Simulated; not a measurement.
# Li3LaBi2Ca2H2Br2, r2SCAN: a self-consistent calculation at fixed positions

Program: an electronic-structure code (development build), plane waves with its own PAW datasets. The cell is a stack of two films. It was generated, and needn't be a real material.

## Input

Lengths are in Å, energies in eV and positions fractional. Keys for the starting density, mixing and convergence are left out.

```yaml
crystal:
  lattice:
    - [8.340929, -0.060812, 0.034816]
    - [-0.586888, -4.319425, -0.003176]
    - [0.034379, 0.001184, 8.593071]
  atoms:
    - { symbol: Li, position: [0.358752, 0.962255, 0.370911] }
    - { symbol: Li, position: [0.072971, 0.302924, 0.383355] }
    - { symbol: Li, position: [0.340919, 0.397116, 0.159011] }
    - { symbol: La, position: [0.696427, 0.616467, 0.391498] }
    - { symbol: Bi, position: [0.070862, 0.75985, 0.195609] }
    - { symbol: Bi, position: [0.586339, 0.077467, 0.085834] }
    - { symbol: Ca, position: [0.410846, 0.869328, 0.657927] }
    - { symbol: Ca, position: [0.129209, 0.376504, 0.846054] }
    - { symbol: H, position: [0.264186, 0.298825, 0.636161] }
    - { symbol: H, position: [0.258157, 0.860506, 0.848459] }
    - { symbol: Br, position: [0.937573, 0.83008, 0.677757] }
    - { symbol: Br, position: [0.585562, 0.333665, 0.848805] }
kpoints:
  mp_grid: { grid: [2, 4, 2], shift: [0.0, 0.0, 0.5] }
magnetization:
  spin_polarized: false
scf:
  occupations: { method: methfessel_paxton, width: 0.1248 }
  lower_state_search: "off"
hamiltonian:
  pseudopotentials: { kind: paw }
  xc: r2scan
basis:
  ecutwfc: 500
```

## Result

- Free energy: -40967.5936 eV per cell, -3413.9661 eV per atom (its zero depends on the PAW datasets)
- Energy extrapolated to zero smearing: -40967.5917 eV per cell
- Valence electrons: 86
- k-points at the start of the run: 8
- Spin: not polarised

Electrons near each atom are the smooth valence density's integral over a sphere (radii in Å: Li 1.40, La 1.40, Bi 1.40, Ca 1.40, H 0.66, Br 1.40). The spheres may overlap, only waves up to 11 Å⁻¹ are summed, and the values aren't ionic charges.

| Atom | Electrons |
|---|---|
| Li 1 | 2.66 |
| Li 2 | 2.60 |
| Li 3 | 2.64 |
| La 4 | 8.10 |
| Bi 5 | 12.95 |
| Bi 6 | 13.07 |
| Ca 7 | 8.46 |
| Ca 8 | 8.35 |
| H 9 | 0.64 |
| H 10 | 0.67 |
| Br 11 | 6.11 |
| Br 12 | 6.32 |

Long-wave Fourier components of the smooth valence density, as its integral over the cell times exp(-iG·r), in electrons:

| h k l | d, Å | Re | Im |
|---|---|---|---|
| 0 0 1 | 8.593 | 7.72 | -4.95 |
| 1 0 0 | 8.273 | -4.30 | -3.34 |
| 1 0 1 | 5.984 | 2.35 | -4.53 |
| 1 0 -1 | 5.936 | -7.52 | 1.91 |
| 0 1 0 | 4.324 | 5.39 | 7.48 |
| 0 0 2 | 4.296 | -13.3 | -7.05 |
| 2 0 0 | 4.136 | 12.9 | -20.0 |
| 1 -1 0 | 4.050 | -11.6 | -9.32 |
| 0 1 -1 | 3.863 | -4.32 | -9.24 |
| 0 1 1 | 3.862 | 9.18 | -12.7 |
| 1 0 2 | 3.825 | -13.1 | 14.1 |
| 1 0 -2 | 3.800 | -9.39 | 4.84 |
| 2 0 1 | 3.739 | -5.26 | -17.2 |
| 2 0 -1 | 3.715 | 17.3 | -15.8 |

This state isn't known to be the ground state.
